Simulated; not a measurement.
# TmSi2Pd2, PBE: a self-consistent calculation at fixed positions

Program: an electronic-structure code (development build), plane waves with its own PAW datasets. The cell is a known structure type with other elements put in, then strained and with its atoms displaced. It was generated, and needn't be a real material.

## Input

Lengths are in Å, energies in eV and positions fractional. Keys for the starting density, mixing and convergence are left out.

```yaml
crystal:
  lattice:
    - [-0.01495, 4.111224, -0.035299]
    - [4.118571, -0.01495, 0.028335]
    - [2.017971, 2.090292, -4.70683]
  atoms:
    - { symbol: Tm, position: [0.95842, 0.016459, 0.024935] }
    - { symbol: Si, position: [0.369028, 0.405681, 0.229997] }
    - { symbol: Si, position: [0.627143, 0.598195, 0.763738] }
    - { symbol: Pd, position: [0.773416, 0.2438, 0.493491] }
    - { symbol: Pd, position: [0.259781, 0.760924, 0.500609] }
kpoints:
  mp_grid: { grid: [5, 5, 4], shift: [0.0, 0.5, 0.0] }
magnetization:
  spin_polarized: false
scf:
  occupations: { method: fermi_dirac }
  lower_state_search: "off"
hamiltonian:
  pseudopotentials: { kind: paw }
  xc: pbe
basis:
  ecutwfc: 420
```

## Result

- Free energy: -28132.4127 eV per cell, -5626.4825 eV per atom (its zero depends on the PAW datasets)
- Energy extrapolated to zero smearing: -28132.2061 eV per cell
- Valence electrons: 67
- k-points at the start of the run: 51
- Spin: not polarised

Electrons near each atom are the smooth valence density's integral over a sphere (radii in Å: Tm 1.40, Si 1.40, Pd 1.40). The spheres may overlap, only waves up to 11 Å⁻¹ are summed, and the values aren't ionic charges.

| Atom | Electrons |
|---|---|
| Tm 1 | 20.92 |
| Si 2 | 4.04 |
| Si 3 | 3.94 |
| Pd 4 | 17.71 |
| Pd 5 | 17.69 |

Long-wave Fourier components of the smooth valence density, as its integral over the cell times exp(-iG·r), in electrons:

| h k l | d, Å | Re | Im |
|---|---|---|---|
| 0 0 1 | 4.702 | -10.3 | -3.56 |
| 0 1 0 | 3.792 | 16.1 | -1.83 |
| 1 0 1 | 3.791 | 14.1 | 1.82 |
| 0 1 1 | 3.753 | 12.6 | -4.58 |
| 1 0 0 | 3.743 | 15.7 | 4.42 |
| 1 -1 0 | 2.920 | -6.15 | 7.64 |
| 1 1 1 | 2.899 | -5.13 | 2.35 |
| 1 0 2 | 2.514 | 14.5 | -0.70 |
| 0 1 -1 | 2.511 | 13.9 | 0.76 |
| 1 -1 1 | 2.506 | 33.7 | 1.49 |
| 0 1 2 | 2.478 | 15.3 | -5.57 |
| 1 0 -1 | 2.472 | 12.0 | 5.80 |
| 1 1 2 | 2.470 | 33.1 | -3.74 |
| 1 1 0 | 2.465 | 33.1 | -0.15 |

This state isn't known to be the ground state.
